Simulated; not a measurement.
# CsIPBO4, r2SCAN: a self-consistent calculation at fixed positions

Program: an electronic-structure code (development build), plane waves with its own PAW datasets. The cell is a stack of two films. It was generated, and needn't be a real material.

## Input

Lengths are in Å, energies in eV and positions fractional. Keys for the starting density, mixing and convergence are left out.

```yaml
crystal:
  lattice:
    - [4.685429, 0.05589, -0.049243]
    - [0.05589, 4.540518, 0.20523]
    - [-0.091118, 0.37975, 8.049603]
  atoms:
    - { symbol: Cs, position: [0.036674, 0.934876, 0.152411] }
    - { symbol: I, position: [0.57303, 0.406756, 0.442642] }
    - { symbol: P, position: [0.371244, 0.72522, 0.757828] }
    - { symbol: B, position: [0.384878, 0.241647, 0.934123] }
    - { symbol: O, position: [0.6647, 0.876013, 0.640303] }
    - { symbol: O, position: [0.277162, 0.998218, 0.85909] }
    - { symbol: O, position: [0.136494, 0.559414, 0.654654] }
    - { symbol: O, position: [0.553424, 0.417203, 0.833758] }
kpoints:
  mp_grid: { grid: [4, 4, 3], shift: [0.0, 0.0, 0.0] }
magnetization:
  spin_polarized: false
scf:
  occupations: { method: fermi_dirac }
  lower_state_search: "off"
hamiltonian:
  pseudopotentials: { kind: paw }
  xc: r2scan
basis:
  ecutwfc: 500
```

## Result

- Free energy: -16400.2851 eV per cell, -2050.0356 eV per atom (its zero depends on the PAW datasets)
- Energy extrapolated to zero smearing: -16400.1872 eV per cell
- Valence electrons: 58
- k-points at the start of the run: 26
- Spin: not polarised

Electrons near each atom are the smooth valence density's integral over a sphere (radii in Å: Cs 1.40, I 1.40, P 1.39, B 1.15, O 0.95). The spheres may overlap, only waves up to 11 Å⁻¹ are summed, and the values aren't ionic charges.

| Atom | Electrons |
|---|---|
| Cs 1 | 6.72 |
| I 2 | 14.93 |
| P 3 | 7.42 |
| B 4 | 4.18 |
| O 5 | 5.51 |
| O 6 | 6.00 |
| O 7 | 5.69 |
| O 8 | 5.95 |

Long-wave Fourier components of the smooth valence density, as its integral over the cell times exp(-iG·r), in electrons:

| h k l | d, Å | Re | Im |
|---|---|---|---|
| 0 0 1 | 8.023 | -8.34 | 12.3 |
| 1 0 0 | 4.683 | -15.2 | -1.72 |
| 0 1 0 | 4.525 | -7.06 | -1.30 |
| 0 1 1 | 4.107 | 8.81 | 0.13 |
| 1 0 -1 | 4.087 | 3.09 | -3.98 |
| 0 0 2 | 4.011 | 0.00 | 4.74 |
| 1 0 1 | 4.004 | 13.9 | -15.8 |
| 0 1 -1 | 3.794 | 17.8 | 2.23 |
| 1 1 0 | 3.297 | 12.5 | 3.94 |
| 1 -1 0 | 3.213 | 7.19 | -12.4 |
| 0 1 2 | 3.150 | 7.20 | -14.3 |
| 1 1 1 | 3.106 | -3.30 | -12.3 |
| 1 0 -2 | 3.083 | -6.48 | 19.4 |
| 1 -1 -1 | 3.071 | 4.31 | 2.92 |

This state isn't known to be the ground state.
